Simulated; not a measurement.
# TiO3Y, PBE +U: a self-consistent calculation at fixed positions

Program: an electronic-structure code (development build), plane waves with its own PAW datasets. The cell is a known structure type with other elements put in, at an estimated volume. It was generated, and needn't be a real material.

## Input

Lengths are in Å, energies in eV and positions fractional. Keys for the starting density, mixing and convergence are left out.

```yaml
crystal:
  lattice:
    - [3.99349228, 0.0, 0.0]
    - [0.0, 3.99349228, 0.0]
    - [0.0, 0.0, 3.99349228]
  atoms:
    - { symbol: Ti, position: [0.0, 0.0, 0.0], spin: 1.0 }
    - { symbol: O, position: [0.5, 0.0, 0.0] }
    - { symbol: O, position: [0.0, 0.5, 0.0] }
    - { symbol: O, position: [0.0, 0.0, 0.5] }
    - { symbol: "Y", position: [0.5, 0.5, 0.5] }
kpoints:
  mp_grid: { grid: [5, 5, 5], shift: [0.0, 0.0, 0.0] }
magnetization:
  spin_polarized: true
scf:
  occupations: { method: fermi_dirac, width: 0.0849 }
hamiltonian:
  pseudopotentials: { kind: paw }
  xc: pbe
  hubbard:
    projectors: all-electron-ortho-atomic
    sites: [{ species: Ti, l: d, u_eff: 2.74 }]
basis:
  ecutwfc: 420
```

## Result

- Free energy: -8055.3308 eV per cell, -1611.0662 eV per atom (its zero depends on the PAW datasets)
- Energy extrapolated to zero smearing: -8055.3083 eV per cell
- Valence electrons: 41
- k-points at the start of the run: 63 (the crystal's symmetry wasn't imposed)
- Spin: collinear
- Total spin moment of the cell: about 0.9 μB

Electrons near each atom are the smooth valence density's integral over a sphere (radii in Å: Ti 1.40, O 0.95, Y 1.40). The spheres may overlap, only waves up to 11 Å⁻¹ are summed, and the values aren't ionic charges. The spin moments are the program's own, from other spheres that don't overlap.

| Atom | Electrons | Spin moment, μB |
|---|---|---|
| Ti 1 | 11.81 | 0.53 |
| O 2 | 5.70 | -0.02 |
| O 3 | 5.70 | -0.02 |
| O 4 | 5.70 | -0.02 |
| Y 5 | 8.57 | 0.08 |

Eigenvalues of the Hubbard occupation matrices (spin up; spin down):

- Ti 1 3d: 0.18 0.18 0.24 0.24 0.71; 0.10 0.12 0.12 0.23 0.23

Long-wave Fourier components of the smooth valence density, as the integral over the cell of the density times exp(-iG·r), in electrons:

| h k l | d, Å | Re | Im |
|---|---|---|---|
| 0 0 1 | 3.994 | 7.14 | 0.00 |
| 0 1 0 | 3.994 | 7.14 | 0.00 |
| 1 0 0 | 3.994 | 7.14 | 0.00 |
| 0 1 1 | 2.824 | 7.31 | 0.00 |
| 0 1 -1 | 2.824 | 7.40 | 0.00 |
| 1 0 1 | 2.824 | 7.31 | 0.00 |
| 1 0 -1 | 2.824 | 7.40 | 0.00 |
| 1 1 0 | 2.824 | 7.31 | 0.00 |
| 1 -1 0 | 2.824 | 7.40 | 0.00 |
| 1 1 1 | 2.306 | -8.90 | 0.00 |
| 1 1 -1 | 2.306 | -8.81 | 0.00 |
| 1 -1 1 | 2.306 | -8.81 | 0.00 |
| 1 -1 -1 | 2.306 | -8.81 | 0.00 |
| 0 0 2 | 1.997 | 16.7 | 0.00 |

This state isn't known to be the ground state.
